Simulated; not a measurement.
# O8Cs4Pb2Li2, a composed functional: a self-consistent calculation at fixed positions

Program: an electronic-structure code (development build), plane waves with its own PAW datasets. The cell is a known structure type with other elements put in, then strained and with its atoms displaced. It was generated, and needn't be a real material.

## Input

Lengths are in Å, energies in eV and positions fractional. Keys for the starting density, mixing and convergence are left out.

```yaml
crystal:
  lattice:
    - [5.976779, 0.0113, 0.110065]
    - [2.9768, -6.443643, 0.111056]
    - [-0.151274, 0.075074, -8.642698]
  atoms:
    - { symbol: O, position: [0.32703, 0.293543, 0.379244] }
    - { symbol: O, position: [0.658984, 0.723039, 0.857592] }
    - { symbol: Cs, position: [0.366103, 0.228957, 0.001134] }
    - { symbol: Cs, position: [0.595494, 0.779982, 0.51022] }
    - { symbol: O, position: [0.162687, 0.666796, 0.505037] }
    - { symbol: O, position: [0.83491, 0.329792, 0.013312] }
    - { symbol: Pb, position: [0.297028, 0.387973, 0.551323] }
    - { symbol: Pb, position: [0.702478, 0.605627, 0.074939] }
    - { symbol: Li, position: [0.766581, 0.406073, 0.771032] }
    - { symbol: Li, position: [0.205538, 0.58387, 0.251034] }
    - { symbol: O, position: [0.095662, 0.306036, 0.668734] }
    - { symbol: O, position: [0.902133, 0.692815, 0.168479] }
    - { symbol: O, position: [0.586592, 0.316986, 0.649602] }
    - { symbol: O, position: [0.397863, 0.673045, 0.160837] }
    - { symbol: Cs, position: [0.909027, 0.143818, 0.352968] }
    - { symbol: Cs, position: [0.042768, 0.872606, 0.841788] }
kpoints:
  mp_grid: { grid: [4, 3, 2], shift: [0.0, 0.5, 0.0] }
magnetization:
  spin_polarized: false
scf:
  occupations: { method: cold, width: 0.0986 }
  lower_state_search: "off"
hamiltonian:
  pseudopotentials: { kind: paw }
  xc: { exchange: pbe, correlation: vwn5 }
basis:
  ecutwfc: 420
```

## Result

- Free energy: -51952.9116 eV per cell, -3247.0570 eV per atom (its zero depends on the PAW datasets)
- Energy extrapolated to zero smearing: -51952.9114 eV per cell
- Valence electrons: 118
- k-points at the start of the run: 14
- Spin: not polarised

Electrons near each atom are the smooth valence density's integral over a sphere (radii in Å: O 0.95, Cs 1.40, Pb 1.40, Li 1.40). The spheres may overlap, only waves up to 11 Å⁻¹ are summed, and the values aren't ionic charges.

| Atom | Electrons |
|---|---|
| O 1 | 6.06 |
| O 2 | 5.61 |
| Cs 3 | 6.71 |
| Cs 4 | 6.71 |
| O 5 | 5.73 |
| O 6 | 5.75 |
| Pb 7 | 14.46 |
| Pb 8 | 13.58 |
| Li 9 | 3.62 |
| Li 10 | 4.09 |
| O 11 | 5.69 |
| O 12 | 5.89 |
| O 13 | 5.83 |
| O 14 | 5.75 |
| Cs 15 | 6.71 |
| Cs 16 | 6.71 |

Long-wave Fourier components of the smooth valence density, as its integral over the cell times exp(-iG·r), in electrons:

| h k l | d, Å | Re | Im |
|---|---|---|---|
| 0 0 1 | 8.637 | -1.68 | -0.95 |
| 0 1 0 | 6.449 | -28.7 | -1.03 |
| 1 0 0 | 5.429 | -3.46 | 0.10 |
| 1 1 0 | 5.412 | -7.04 | 1.09 |
| 0 1 -1 | 5.211 | -8.78 | 11.4 |
| 0 1 1 | 5.125 | 9.30 | 16.9 |
| 1 1 -1 | 4.671 | 0.56 | -22.3 |
| 1 0 -1 | 4.650 | 1.19 | 24.4 |
| 1 0 1 | 4.545 | 1.60 | 23.8 |
| 1 1 1 | 4.506 | -0.36 | -23.4 |
| 0 0 2 | 4.319 | 16.0 | -14.3 |
| 0 1 -2 | 3.618 | -9.02 | -23.2 |
| 0 1 2 | 3.560 | -6.41 | 15.9 |
| 1 -1 0 | 3.496 | 18.2 | 1.56 |

This state isn't known to be the ground state.
